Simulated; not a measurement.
# Re, B3LYP: a self-consistent calculation at fixed positions

Program: an electronic-structure code (development build), plane waves with its own PAW datasets. The system is an isolated atom, molecule or cluster in a periodic box.

## Input

Lengths are in Å, energies in eV and positions fractional. Keys for the starting density, mixing and convergence are left out.

```yaml
crystal:
  lattice:
    - [9.636084, 0.0, 0.0]
    - [0.0, 9.701475, 0.0]
    - [0.0, 0.0, 9.237677]
  atoms:
    - { symbol: Re, position: [0.5, 0.5, 0.5], spin: 5.0 }
kpoints:
  mp_grid: { grid: [1, 1, 1], shift: [0, 0, 0] }
magnetization:
  spin_polarized: true
scf:
  occupations: { method: gaussian, width: 0.1173 }
hamiltonian:
  pseudopotentials: { kind: paw }
  xc: b3lyp
basis:
  ecutwfc: 420
```

## Result

- Free energy: -10874.4491 eV per cell, -10874.4491 eV per atom (its zero depends on the PAW datasets)
- Valence electrons: 15
- k-points at the start of the run: 1
- Spin: collinear
- Total spin moment of the cell: about 5.0 μB

Electrons near each atom are the smooth valence density's integral over a sphere (radii in Å: Re 1.40). The spheres may overlap, only waves up to 11 Å⁻¹ are summed, and the values aren't ionic charges. The spin moments are the program's own, from other spheres that don't overlap.

| Atom | Electrons | Spin moment, μB |
|---|---|---|
| Re 1 | 12.92 | 5.00 |

Long-wave Fourier components of the smooth valence density, as its integral over the cell times exp(-iG·r), in electrons:

| h k l | d, Å | Re | Im |
|---|---|---|---|
| 0 1 0 | 9.701 | -14.0 | 0.00 |
| 1 0 0 | 9.636 | -14.0 | 0.00 |
| 0 0 1 | 9.238 | -13.9 | 0.00 |
| 1 1 0 | 6.837 | 13.0 | 0.00 |
| 1 -1 0 | 6.837 | 13.0 | 0.00 |
| 0 1 1 | 6.690 | 13.0 | 0.00 |
| 0 1 -1 | 6.690 | 13.0 | 0.00 |
| 1 0 1 | 6.668 | 13.0 | 0.00 |
| 1 0 -1 | 6.668 | 13.0 | 0.00 |
| 1 1 1 | 5.495 | -12.2 | 0.00 |
| 1 1 -1 | 5.495 | -12.2 | 0.00 |
| 1 -1 1 | 5.495 | -12.2 | 0.00 |
| 1 -1 -1 | 5.495 | -12.2 | 0.00 |
| 0 2 0 | 4.851 | 11.5 | 0.00 |

This state isn't known to be the ground state.
